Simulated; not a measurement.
# GeBaP2O8, a composed functional: a self-consistent calculation at fixed positions

Program: an electronic-structure code (development build), plane waves with its own PAW datasets. The cell is a known structure type with other elements put in, at an estimated volume, with no exact symmetry. It was generated, and needn't be a real material.

## Input

Lengths are in Å, energies in eV and positions fractional. Keys for the starting density, mixing and convergence are left out.

```yaml
crystal:
  lattice:
    - [3.90822108, 2.53421555, 0.05566396]
    - [3.82712744, -2.40692599, 0.0375268]
    - [0.55692095, -0.01681963, -7.44258384]
  atoms:
    - { symbol: Ge, position: [0.956608, 0.008923, 0.996793] }
    - { symbol: Ba, position: [0.010507, 0.961386, 0.514903] }
    - { symbol: P, position: [0.376166, 0.380045, 0.789833] }
    - { symbol: P, position: [0.648677, 0.606102, 0.169817] }
    - { symbol: O, position: [0.199497, 0.247721, 0.925784] }
    - { symbol: O, position: [0.793737, 0.774828, 0.053627] }
    - { symbol: O, position: [0.298963, 0.322902, 0.608903] }
    - { symbol: O, position: [0.693953, 0.68487, 0.358958] }
    - { symbol: O, position: [0.751745, 0.22743, 0.822681] }
    - { symbol: O, position: [0.746929, 0.255671, 0.179819] }
    - { symbol: O, position: [0.285099, 0.790845, 0.188882] }
    - { symbol: O, position: [0.261016, 0.722761, 0.794564] }
kpoints:
  mp_grid: { grid: [4, 5, 3], shift: [0.5, 0.5, 0.5] }
magnetization:
  spin_polarized: false
scf:
  occupations: { method: fermi_dirac, width: 0.0641 }
  lower_state_search: "off"
hamiltonian:
  pseudopotentials: { kind: paw }
  xc: { exchange: r2scan, correlation: pbe }
basis:
  ecutwfc: 500
```

## Result

- Free energy: -16339.0639 eV per cell, -1361.5887 eV per atom (its zero depends on the PAW datasets)
- Energy extrapolated to zero smearing: -16339.0639 eV per cell
- Valence electrons: 82
- k-points at the start of the run: 30
- Spin: not polarised

Electrons near each atom are the smooth valence density's integral over a sphere (radii in Å: Ge 1.40, Ba 1.40, P 1.39, O 0.95). The spheres may overlap, only waves up to 11 Å⁻¹ are summed, and the values aren't ionic charges.

| Atom | Electrons |
|---|---|
| Ge 1 | 15.82 |
| Ba 2 | 7.43 |
| P 3 | 10.61 |
| P 4 | 10.86 |
| O 5 | 6.04 |
| O 6 | 6.34 |
| O 7 | 6.02 |
| O 8 | 5.99 |
| O 9 | 6.10 |
| O 10 | 6.14 |
| O 11 | 5.97 |
| O 12 | 6.16 |

Long-wave Fourier components of the smooth valence density, as the integral over the cell of the density times exp(-iG·r), in electrons:

| h k l | d, Å | Re | Im |
|---|---|---|---|
| 0 0 1 | 7.449 | 18.7 | 1.32 |
| 1 0 0 | 4.224 | 10.7 | 2.81 |
| 0 1 0 | 4.099 | 9.67 | 0.41 |
| 1 1 0 | 3.859 | 18.0 | 2.39 |
| 0 0 2 | 3.724 | 4.76 | -1.00 |
| 1 0 1 | 3.720 | 22.7 | 7.46 |
| 0 1 1 | 3.651 | 21.5 | -2.52 |
| 1 0 -1 | 3.630 | -4.96 | 3.79 |
| 0 1 -1 | 3.533 | -3.35 | -1.10 |
| 1 1 1 | 3.518 | -1.08 | 1.79 |
| 1 1 -1 | 3.342 | 19.4 | -0.66 |
| 1 0 2 | 2.834 | 13.9 | 3.82 |
| 0 1 2 | 2.811 | 13.8 | -2.18 |
| 1 1 2 | 2.768 | -1.11 | 3.24 |

This state isn't known to be the ground state.
